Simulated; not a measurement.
# Co2N2, PBE +U: a self-consistent calculation at fixed positions

Program: an electronic-structure code (development build), plane waves with its own PAW datasets. The cell is a known structure type with other elements put in, at an estimated volume. It was generated, and needn't be a real material.

## Input

Lengths are in Å, energies in eV and positions fractional. Keys for the starting density, mixing and convergence are left out.

```yaml
crystal:
  lattice:
    - [4.0519135, 2.02595675, 2.02595675]
    - [2.02595675, 4.0519135, 2.02595675]
    - [2.02595675, 2.02595675, 4.0519135]
  atoms:
    - { symbol: Co, position: [0.0, 0.0, 0.0], spin: 4.0 }
    - { symbol: Co, position: [0.5, 0.5, 0.5], spin: 4.0 }
    - { symbol: "N", position: [0.25, 0.25, 0.25] }
    - { symbol: "N", position: [0.75, 0.75, 0.75] }
kpoints:
  mp_grid: { grid: [7, 7, 7], shift: [0.0, 0.0, 0.0] }
magnetization:
  spin_polarized: true
scf:
  occupations: { method: fermi_dirac }
hamiltonian:
  pseudopotentials: { kind: paw }
  xc: pbe
  hubbard:
    projectors: all-electron-ortho-atomic
    sites: [{ species: Co, l: d, u_eff: 3.15 }]
basis:
  ecutwfc: 420
```

## Result

- Free energy: -11014.4807 eV per cell, -2753.6202 eV per atom (its zero depends on the PAW datasets)
- Energy extrapolated to zero smearing: -11014.4606 eV per cell
- Valence electrons: 44
- k-points at the start of the run: 172 (the crystal's symmetry wasn't imposed)
- Spin: collinear, with every site's spin moment under 0.01 μB

Electrons near each atom are the smooth valence density's integral over a sphere (radii in Å: Co 1.39, N 1.02). The spheres may overlap, only waves up to 11 Å⁻¹ are summed, and the values aren't ionic charges.

| Atom | Electrons |
|---|---|
| Co 1 | 17.24 |
| Co 2 | 17.24 |
| N 3 | 4.90 |
| N 4 | 4.90 |

Long-wave Fourier components of the smooth valence density, as its integral over the cell times exp(-iG·r), in electrons:

| h k l | d, Å | Re | Im |
|---|---|---|---|
| 1 1 0 | 2.339 | 16.4 | 0.00 |
| 2 2 2 | 2.339 | 16.4 | 0.00 |
| 0 1 1 | 2.339 | 16.4 | 0.00 |
| 1 0 1 | 2.339 | 16.4 | 0.00 |
| 1 2 1 | 2.026 | 23.5 | 0.00 |
| 2 1 1 | 2.026 | 23.5 | 0.00 |
| 1 1 2 | 2.026 | 23.5 | 0.00 |
| 0 1 -1 | 1.433 | 15.2 | 0.00 |
| 1 0 -1 | 1.433 | 15.2 | 0.00 |
| 1 -1 0 | 1.433 | 15.2 | 0.00 |
| 2 3 3 | 1.433 | 15.2 | 0.00 |
| 3 2 3 | 1.433 | 15.2 | 0.00 |
| 3 3 2 | 1.433 | 15.2 | 0.00 |
| 0 2 0 | 1.222 | 9.45 | 0.00 |

This state isn't known to be the ground state.
